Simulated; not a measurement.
# CaCo2P2, r2SCANh: a self-consistent calculation at fixed positions

Program: an electronic-structure code (development build), plane waves with its own PAW datasets. The cell is a known structure type with other elements put in, at an estimated volume. It was generated, and needn't be a real material.

## Input

Lengths are in Å, energies in eV and positions fractional. Keys for the starting density, mixing and convergence are left out.

```yaml
crystal:
  lattice:
    - [2.046336, 3.544357, 0.0]
    - [-2.046336, 3.544357, 0.0]
    - [0.0, 0.0, 6.723674]
  atoms:
    - { symbol: Ca, position: [0.0, 0.0, 0.0] }
    - { symbol: Co, position: [0.3333, 0.3334, 0.6342], spin: 3.0 }
    - { symbol: Co, position: [0.6667, 0.6666, 0.3658], spin: -3.0 }
    - { symbol: P, position: [0.3333, 0.3334, 0.2507] }
    - { symbol: P, position: [0.6667, 0.6666, 0.7493] }
kpoints:
  mp_grid: { grid: [3, 3, 2], shift: [0, 0, 0] }
magnetization:
  spin_polarized: true
scf:
  occupations: { method: fermi_dirac, width: 0.0109 }
hamiltonian:
  pseudopotentials: { kind: paw }
  xc: r2scanh
basis:
  ecutwfc: 500
```

## Result

The hybrid ran on the mesh above. Its free energy and density were then corrected to a 5×5×3 mesh, by adding the change that an r2SCAN run showed between the two meshes.

- Free energy: -13603.3911 eV per cell, -2720.6782 eV per atom (its zero depends on the PAW datasets)
- Valence electrons: 54
- k-points at the start of the run: 8
- Spin: collinear
- Total spin moment of the cell: about 0.0 μB

Electrons near each atom are the smooth valence density's integral over a sphere (radii in Å: Ca 1.40, Co 1.39, P 1.39). The spheres may overlap, only waves up to 11 Å⁻¹ are summed, and the values aren't ionic charges. The spin moments are the program's own, from other spheres that don't overlap.

| Atom | Electrons | Spin moment, μB |
|---|---|---|
| Ca 1 | 8.44 | 0.00 |
| Co 2 | 16.16 | 2.43 |
| Co 3 | 16.16 | -2.43 |
| P 4 | 4.67 | -0.07 |
| P 5 | 4.67 | 0.07 |

Long-wave Fourier components of the smooth valence density, as the integral over the cell of the density times exp(-iG·r), in electrons:

| h k l | d, Å | Re | Im |
|---|---|---|---|
| 0 0 1 | 6.724 | -12.5 | 0.00 |
| 0 1 0 | 3.544 | -9.62 | 0.00 |
| 1 1 0 | 3.544 | -9.59 | 0.00 |
| 1 0 0 | 3.544 | -9.59 | 0.00 |
| 0 0 2 | 3.362 | -1.58 | 0.00 |
| 0 1 1 | 3.135 | 27.3 | 0.00 |
| 0 1 -1 | 3.135 | 1.29 | 0.00 |
| 1 1 1 | 3.135 | 1.28 | 0.00 |
| 1 1 -1 | 3.135 | 27.3 | 0.00 |
| 1 0 1 | 3.135 | 27.3 | 0.00 |
| 1 0 -1 | 3.135 | 1.28 | 0.00 |
| 0 1 2 | 2.439 | -12.2 | 0.00 |
| 0 1 -2 | 2.439 | 25.9 | 0.00 |
| 1 1 2 | 2.439 | 25.9 | 0.00 |

This state isn't known to be the ground state. The atoms' spin moments are those before the correction to the finer mesh.
